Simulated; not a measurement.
# BiTe2Zn, HSE06 with spin-orbit coupling: a self-consistent calculation at fixed positions

Program: an electronic-structure code (development build), plane waves with its own PAW datasets. The cell is a known structure type with other elements put in, at an estimated volume. It was generated, and needn't be a real material.

## Input

Lengths are in Å, energies in eV and positions fractional. Keys for the starting density, mixing and convergence are left out.

```yaml
crystal:
  lattice:
    - [1.197155, -4.134118, 0.0]
    - [1.197155, -1.893723, -3.67488]
    - [7.73668, 0.0, 0.0]
  atoms:
    - { symbol: Bi, position: [0.5, 0.5, 0.5] }
    - { symbol: Te, position: [0.75, 0.75, 0.75] }
    - { symbol: Te, position: [0.25, 0.25, 0.25] }
    - { symbol: Zn, position: [0.0, 0.0, 0.0] }
kpoints:
  mp_grid: { grid: [3, 3, 2], shift: [0, 0, 0] }
magnetization:
  noncollinear: true
  spin_orbit: true
scf:
  occupations: { method: fermi_dirac }
hamiltonian:
  pseudopotentials: { kind: paw_fr }
  xc: hse06
basis:
  ecutwfc: 420
```

## Result

The hybrid ran on the mesh above. Its free energy and density were then corrected to a 5×5×3 mesh, by adding the change that a PBE run showed between the two meshes.

- Free energy: -29696.0935 eV per cell, -7424.0234 eV per atom (its zero depends on the PAW datasets)
- Valence electrons: 59
- k-points at the start of the run: 8
- Spin: spinor wavefunctions, with every site's spin moment under 0.01 μB

Electrons near each atom are the smooth valence density's integral over a sphere (radii in Å: Bi 1.40, Te 1.40, Zn 1.40). The spheres may overlap, only waves up to 11 Å⁻¹ are summed, and the values aren't ionic charges.

| Atom | Electrons |
|---|---|
| Bi 1 | 12.76 |
| Te 2 | 14.09 |
| Te 3 | 14.09 |
| Zn 4 | 10.84 |

Long-wave Fourier components of the smooth valence density, as its integral over the cell times exp(-iG·r), in electrons:

| h k l | d, Å | Re | Im |
|---|---|---|---|
| 0 0 1 | 7.327 | -2.03 | 0.00 |
| 1 1 1 | 3.675 | -0.24 | 0.00 |
| 0 1 0 | 3.675 | -0.23 | 0.00 |
| 1 0 0 | 3.675 | -0.23 | 0.00 |
| 0 0 2 | 3.663 | -3.23 | 0.00 |
| 0 1 1 | 3.530 | -3.05 | 0.00 |
| 1 1 0 | 3.530 | -3.06 | 0.00 |
| 1 0 1 | 3.530 | -3.05 | 0.00 |
| 0 1 -1 | 3.085 | 35.8 | 0.00 |
| 1 1 2 | 3.085 | 35.8 | 0.00 |
| 1 0 -1 | 3.085 | 35.8 | 0.00 |
| 0 1 2 | 2.843 | 0.75 | 0.00 |
| 1 0 2 | 2.843 | 0.75 | 0.00 |
| 1 1 -1 | 2.843 | 0.76 | 0.00 |

This state isn't known to be the ground state.
